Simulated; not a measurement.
# Ir4O24Ba8Sr4, r2SCAN: a self-consistent calculation at fixed positions

Program: an electronic-structure code (development build), plane waves with its own PAW datasets. The cell is a slab in vacuum. It was generated, and needn't be a real material.

## Input

Lengths are in Å, energies in eV and positions fractional. Keys for the starting density, mixing and convergence are left out.

```yaml
crystal:
  lattice:
    - [5.969795, 0.0, 0.0]
    - [2.71154, -5.061664, 0.0]
    - [0.0, 0.0, 30.588531]
  atoms:
    - { symbol: Ir, position: [0.628548, 0.653886, 0.057539] }
    - { symbol: Ir, position: [0.976382, 0.983908, 0.212804] }
    - { symbol: Ir, position: [0.288261, 0.332522, 0.362693] }
    - { symbol: Ir, position: [0.640469, 0.684763, 0.519921] }
    - { symbol: O, position: [0.459555, 0.916546, 0.099798] }
    - { symbol: O, position: [0.8205, 0.2719, 0.254478] }
    - { symbol: O, position: [0.136596, 0.651402, 0.400267] }
    - { symbol: O, position: [0.472592, 0.965715, 0.555924] }
    - { symbol: O, position: [0.740634, 0.785599, 0.018724] }
    - { symbol: O, position: [0.116488, 0.11178, 0.179264] }
    - { symbol: O, position: [0.424348, 0.517808, 0.327428] }
    - { symbol: O, position: [0.741024, 0.857143, 0.485722] }
    - { symbol: O, position: [0.884504, 0.489059, 0.095189] }
    - { symbol: O, position: [0.207985, 0.85459, 0.245994] }
    - { symbol: O, position: [0.619822, 0.177696, 0.407913] }
    - { symbol: O, position: [0.932176, 0.556319, 0.553439] }
    - { symbol: O, position: [0.756122, 0.346547, 0.012284] }
    - { symbol: O, position: [0.08535, 0.693152, 0.174466] }
    - { symbol: O, position: [0.451789, 0.017298, 0.333448] }
    - { symbol: O, position: [0.795883, 0.386252, 0.49402] }
    - { symbol: O, position: [0.309053, 0.799674, 0.026843] }
    - { symbol: O, position: [0.673463, 0.138593, 0.173262] }
    - { symbol: O, position: [0.972169, 0.472981, 0.330586] }
    - { symbol: O, position: [0.309575, 0.840574, 0.483783] }
    - { symbol: O, position: [0.465834, 0.505881, 0.094569] }
    - { symbol: O, position: [0.806837, 0.849304, 0.250818] }
    - { symbol: O, position: [0.130675, 0.195927, 0.401613] }
    - { symbol: O, position: [0.4802, 0.571556, 0.557298] }
    - { symbol: Ba, position: [0.291459, 0.291127, 0.01822] }
    - { symbol: Ba, position: [0.616801, 0.703206, 0.181305] }
    - { symbol: Ba, position: [0.998577, 0.948376, 0.329473] }
    - { symbol: Ba, position: [0.34114, 0.308551, 0.487686] }
    - { symbol: Ba, position: [0.936235, 0.946824, 0.099096] }
    - { symbol: Ba, position: [0.288934, 0.33014, 0.255731] }
    - { symbol: Ba, position: [0.593046, 0.650501, 0.402978] }
    - { symbol: Ba, position: [0.92726, 0.058903, 0.569795] }
    - { symbol: Sr, position: [0.311154, 0.307584, 0.135338] }
    - { symbol: Sr, position: [0.656113, 0.648526, 0.288105] }
    - { symbol: Sr, position: [0.985694, 0.00909, 0.449328] }
    - { symbol: Sr, position: [0.312793, 0.34521, 0.603865] }
kpoints:
  mp_grid: { grid: [4, 4, 1], shift: [0.5, 0.0, 0.0] }
magnetization:
  spin_polarized: false
scf:
  occupations: { method: fermi_dirac }
  lower_state_search: "off"
hamiltonian:
  pseudopotentials: { kind: paw }
  xc: r2scan
basis:
  ecutwfc: 500
```

## Result

- Free energy: -123386.2588 eV per cell, -3084.6565 eV per atom (its zero depends on the PAW datasets)
- Energy extrapolated to zero smearing: -123385.7828 eV per cell
- Valence electrons: 332
- k-points at the start of the run: 8
- Spin: not polarised

Electrons near each atom are the smooth valence density's integral over a sphere (radii in Å: Ir 1.40, O 0.95, Ba 1.40, Sr 1.40). The spheres may overlap, only waves up to 11 Å⁻¹ are summed, and the values aren't ionic charges.

| Atom | Electrons |
|---|---|
| Ir 1 | 17.58 |
| Ir 2 | 18.44 |
| Ir 3 | 16.84 |
| Ir 4 | 18.34 |
| O 5 | 5.78 |
| O 6 | 5.76 |
| O 7 | 5.70 |
| O 8 | 5.82 |
| O 9 | 5.79 |
| O 10 | 5.94 |
| O 11 | 5.77 |
| O 12 | 5.89 |
| O 13 | 5.80 |
| O 14 | 6.12 |
| O 15 | 5.62 |
| O 16 | 5.76 |
| O 17 | 5.51 |
| O 18 | 5.79 |
| O 19 | 5.78 |
| O 20 | 5.92 |
| O 21 | 5.64 |
| O 22 | 5.75 |
| O 23 | 5.77 |
| O 24 | 5.76 |
| O 25 | 5.77 |
| O 26 | 5.83 |
| O 27 | 5.74 |
| O 28 | 5.81 |
| Ba 29 | 7.29 |
| Ba 30 | 7.39 |
| Ba 31 | 7.42 |
| Ba 32 | 7.39 |
| Ba 33 | 7.38 |
| Ba 34 | 7.37 |
| Ba 35 | 7.38 |
| Ba 36 | 7.33 |
| Sr 37 | 8.48 |
| Sr 38 | 8.71 |
| Sr 39 | 8.65 |
| Sr 40 | 8.07 |

Long-wave Fourier components of the smooth valence density, as its integral over the cell times exp(-iG·r), in electrons:

| h k l | d, Å | Re | Im |
|---|---|---|---|
| 0 0 1 | 30.588 | -48.7 | -152 |
| 0 0 2 | 15.294 | 45.1 | -33.4 |
| 0 0 3 | 10.196 | -18.4 | -11.2 |
| 0 0 4 | 7.647 | 19.2 | -44.5 |
| 0 0 5 | 6.118 | 8.19 | 4.90 |
| 1 0 0 | 5.262 | -13.8 | 6.94 |
| 1 0 1 | 5.186 | -1.84 | -1.45 |
| 1 0 -1 | 5.186 | 4.90 | 19.9 |
| 0 0 6 | 5.098 | 5.03 | -46.5 |
| 0 1 0 | 5.062 | -6.20 | 15.0 |
| 1 1 0 | 5.020 | -6.96 | -14.8 |
| 0 1 1 | 4.994 | 5.03 | -0.84 |
| 0 1 -1 | 4.994 | -1.05 | 17.4 |
| 1 0 2 | 4.976 | -15.7 | 22.8 |

This state isn't known to be the ground state.
